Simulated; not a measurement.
# Ru2Sn8Zn2, LDA: a self-consistent calculation at fixed positions

Program: an electronic-structure code (development build), plane waves with its own PAW datasets. The cell is a known structure type with other elements put in, then strained and with its atoms displaced. It was generated, and needn't be a real material.

## Input

Lengths are in Å, energies in eV and positions fractional. Keys for the starting density, mixing and convergence are left out.

```yaml
crystal:
  lattice:
    - [-0.05112, 6.62179, -0.000711]
    - [7.058199, -0.05112, 0.031721]
    - [3.477256, 3.285924, -5.856468]
  atoms:
    - { symbol: Ru, position: [0.252198, 0.248611, 0.485621] }
    - { symbol: Ru, position: [0.729152, 0.741274, 0.521213] }
    - { symbol: Sn, position: [0.712054, 0.528131, 0.26372] }
    - { symbol: Sn, position: [0.523774, 0.016694, 0.287598] }
    - { symbol: Sn, position: [0.033266, 0.201579, 0.27271] }
    - { symbol: Sn, position: [0.208749, 0.702516, 0.281308] }
    - { symbol: Sn, position: [0.792659, 0.292016, 0.72276] }
    - { symbol: Sn, position: [0.010096, 0.78261, 0.729721] }
    - { symbol: Sn, position: [0.461858, 0.979704, 0.730391] }
    - { symbol: Sn, position: [0.304705, 0.46754, 0.71146] }
    - { symbol: Zn, position: [0.991933, 0.004105, 0.006187] }
    - { symbol: Zn, position: [0.487118, 0.488036, 0.010567] }
kpoints:
  mp_grid: { grid: [3, 3, 3], shift: [0.0, 0.0, 0.0] }
magnetization:
  spin_polarized: false
scf:
  occupations: { method: fermi_dirac, width: 0.016 }
  lower_state_search: "off"
hamiltonian:
  pseudopotentials: { kind: paw }
  xc: lda
basis:
  ecutwfc: 420
```

## Result

- Free energy: -65045.2642 eV per cell, -5420.4387 eV per atom (its zero depends on the PAW datasets)
- Energy extrapolated to zero smearing: -65045.2617 eV per cell
- Valence electrons: 168
- k-points at the start of the run: 14
- Spin: not polarised

Electrons near each atom are the smooth valence density's integral over a sphere (radii in Å: Ru 1.40, Sn 1.40, Zn 1.40). The spheres may overlap, only waves up to 11 Å⁻¹ are summed, and the values aren't ionic charges.

| Atom | Electrons |
|---|---|
| Ru 1 | 15.07 |
| Ru 2 | 14.97 |
| Sn 3 | 12.21 |
| Sn 4 | 12.26 |
| Sn 5 | 12.23 |
| Sn 6 | 12.21 |
| Sn 7 | 12.20 |
| Sn 8 | 12.22 |
| Sn 9 | 12.24 |
| Sn 10 | 12.27 |
| Zn 11 | 11.11 |
| Zn 12 | 11.14 |

Long-wave Fourier components of the smooth valence density, as its integral over the cell times exp(-iG·r), in electrons:

| h k l | d, Å | Re | Im |
|---|---|---|---|
| 0 1 0 | 6.073 | -0.97 | -0.97 |
| 0 1 1 | 6.025 | -1.16 | -0.64 |
| 0 0 1 | 5.872 | -21.8 | -0.52 |
| 1 0 1 | 5.768 | 2.58 | 1.51 |
| 1 0 0 | 5.767 | -2.41 | -4.32 |
| 1 -1 0 | 4.865 | 19.7 | -0.69 |
| 1 1 1 | 4.793 | 20.7 | 3.78 |
| 1 -1 1 | 3.758 | 3.09 | -4.11 |
| 1 -1 -1 | 3.735 | -2.25 | 1.93 |
| 1 1 0 | 3.724 | -0.61 | -1.58 |
| 1 1 2 | 3.702 | -1.87 | -1.64 |
| 0 2 1 | 3.529 | 9.86 | -0.63 |
| 0 1 -1 | 3.436 | 1.95 | -0.56 |
| 0 1 2 | 3.410 | 2.49 | 3.82 |

This state isn't known to be the ground state.
